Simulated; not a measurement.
# Mo4S8Ga, r2SCAN: a self-consistent calculation at fixed positions

Program: an electronic-structure code (development build), plane waves with its own PAW datasets. The cell is disordered. It was generated, and needn't be a real material.

## Input

Lengths are in Å, energies in eV and positions fractional. Keys for the starting density, mixing and convergence are left out.

```yaml
crystal:
  lattice:
    - [6.580101, -0.493366, -0.594539]
    - [0.545182, 6.75105, 0.244788]
    - [0.607808, -0.885819, 5.68541]
  atoms:
    - { symbol: Mo, position: [0.954496, 0.915028, 0.789889] }
    - { symbol: Mo, position: [0.1126, 0.963774, 0.289309] }
    - { symbol: Mo, position: [0.641309, 0.831418, 0.410355] }
    - { symbol: Mo, position: [0.568531, 0.630976, 0.910907] }
    - { symbol: S, position: [0.812943, 0.300226, 0.947494] }
    - { symbol: S, position: [0.296935, 0.436792, 0.598171] }
    - { symbol: S, position: [0.653139, 0.462071, 0.479985] }
    - { symbol: S, position: [0.761267, 0.172547, 0.320519] }
    - { symbol: S, position: [0.54955, 0.035152, 0.018106] }
    - { symbol: S, position: [0.498144, 0.168391, 0.65843] }
    - { symbol: S, position: [0.053177, 0.369651, 0.296538] }
    - { symbol: S, position: [0.313727, 0.619803, 0.286137] }
    - { symbol: Ga, position: [0.094967, 0.554704, 0.943168] }
kpoints:
  mp_grid: { grid: [3, 3, 3], shift: [0.0, 0.5, 0.5] }
magnetization:
  spin_polarized: false
scf:
  occupations: { method: fermi_dirac, width: 0.0248 }
  lower_state_search: "off"
hamiltonian:
  pseudopotentials: { kind: paw }
  xc: r2scan
basis:
  ecutwfc: 500
```

## Result

- Free energy: -30892.0225 eV per cell, -2376.3094 eV per atom (its zero depends on the PAW datasets)
- Energy extrapolated to zero smearing: -30892.0087 eV per cell
- Valence electrons: 117
- k-points at the start of the run: 14
- Spin: not polarised

Electrons near each atom are the smooth valence density's integral over a sphere (radii in Å: Mo 1.40, S 1.32, Ga 1.40). The spheres may overlap, only waves up to 11 Å⁻¹ are summed, and the values aren't ionic charges.

| Atom | Electrons |
|---|---|
| Mo 1 | 12.11 |
| Mo 2 | 12.16 |
| Mo 3 | 12.31 |
| Mo 4 | 12.20 |
| S 5 | 5.28 |
| S 6 | 5.43 |
| S 7 | 5.46 |
| S 8 | 5.53 |
| S 9 | 5.27 |
| S 10 | 5.30 |
| S 11 | 5.38 |
| S 12 | 5.46 |
| Ga 13 | 11.98 |

Long-wave Fourier components of the smooth valence density, as the integral over the cell of the density times exp(-iG·r), in electrons:

| h k l | d, Å | Re | Im |
|---|---|---|---|
| 0 1 0 | 6.737 | 0.41 | 14.5 |
| 1 0 0 | 6.623 | 2.99 | 7.62 |
| 0 0 1 | 5.750 | 4.41 | -2.30 |
| 1 1 0 | 4.736 | 7.19 | 5.62 |
| 1 -1 0 | 4.710 | 7.02 | 11.8 |
| 0 1 -1 | 4.629 | -8.99 | 12.6 |
| 1 0 1 | 4.403 | 3.67 | -3.97 |
| 1 0 -1 | 4.283 | 13.3 | -0.73 |
| 0 1 1 | 4.156 | -12.3 | -3.83 |
| 1 -1 1 | 3.828 | -5.61 | 6.99 |
| 1 1 -1 | 3.761 | 13.6 | 2.60 |
| 1 1 1 | 3.558 | -10.8 | 0.09 |
| 1 -1 -1 | 3.483 | -14.9 | -5.96 |
| 0 2 0 | 3.369 | 15.7 | 2.94 |

This state isn't known to be the ground state.
